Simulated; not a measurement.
# Ag2Tb2, PBE: a self-consistent calculation at fixed positions

Program: an electronic-structure code (development build), plane waves with its own PAW datasets. The cell matches entry 1509552 of the Crystallography Open Database, at 1.038 times its volume per atom.

## Input

Lengths are in Å, energies in eV and positions fractional. Keys for the starting density, mixing and convergence are left out.

```yaml
crystal:
  lattice:
    - [3.67098351, 0.0, 0.0]
    - [0.0, 3.67098351, 0.0]
    - [0.0, 0.0, 7.34196702]
  atoms:
    - { symbol: Ag, position: [0.0, 0.0, 0.0] }
    - { symbol: Ag, position: [0.0, 0.0, 0.5] }
    - { symbol: Tb, position: [0.5, 0.5, 0.25] }
    - { symbol: Tb, position: [0.5, 0.5, 0.75] }
kpoints:
  mp_grid: { grid: [5, 5, 3], shift: [0.0, 0.0, 0.0] }
magnetization:
  spin_polarized: true
scf:
  occupations: { method: fermi_dirac }
hamiltonian:
  pseudopotentials: { kind: paw }
  xc: pbe
basis:
  ecutwfc: 420
```

## Result

- Free energy: -35069.9803 eV per cell, -8767.4951 eV per atom (its zero depends on the PAW datasets)
- Energy extrapolated to zero smearing: -35069.7642 eV per cell
- Valence electrons: 76
- k-points at the start of the run: 38 (the crystal's symmetry wasn't imposed)
- Spin: collinear
- Total spin moment of the cell: about 11.8 μB

Electrons near each atom are the smooth valence density's integral over a sphere (radii in Å: Ag 1.40, Tb 1.40). The spheres may overlap, only waves up to 11 Å⁻¹ are summed, and the values aren't ionic charges. The spin moments are the program's own, from other spheres that don't overlap.

| Atom | Electrons | Spin moment, μB |
|---|---|---|
| Ag 1 | 18.10 | 0.01 |
| Ag 2 | 18.10 | 0.01 |
| Tb 3 | 16.71 | 5.79 |
| Tb 4 | 16.71 | 5.79 |

Long-wave Fourier components of the smooth valence density, as its integral over the cell times exp(-iG·r), in electrons:

| h k l | d, Å | Re | Im |
|---|---|---|---|
| 0 0 2 | 3.671 | 2.33 | 0.00 |
| 0 1 0 | 3.671 | 2.32 | 0.00 |
| 1 0 0 | 3.671 | 2.31 | 0.00 |
| 0 1 2 | 2.596 | 42.8 | 0.00 |
| 0 1 -2 | 2.596 | 42.8 | 0.00 |
| 1 0 2 | 2.596 | 42.8 | 0.00 |
| 1 0 -2 | 2.596 | 42.8 | 0.00 |
| 1 1 0 | 2.596 | 42.8 | 0.00 |
| 1 -1 0 | 2.596 | 42.8 | 0.00 |
| 1 1 2 | 2.119 | 1.15 | 0.00 |
| 1 1 -2 | 2.119 | 1.15 | 0.00 |
| 1 -1 2 | 2.119 | 1.15 | 0.00 |
| 1 -1 -2 | 2.119 | 1.15 | 0.00 |
| 0 0 4 | 1.835 | 28.2 | 0.00 |

This state isn't known to be the ground state. An open f shell has many self-consistent states, and a run often ends in a higher one.
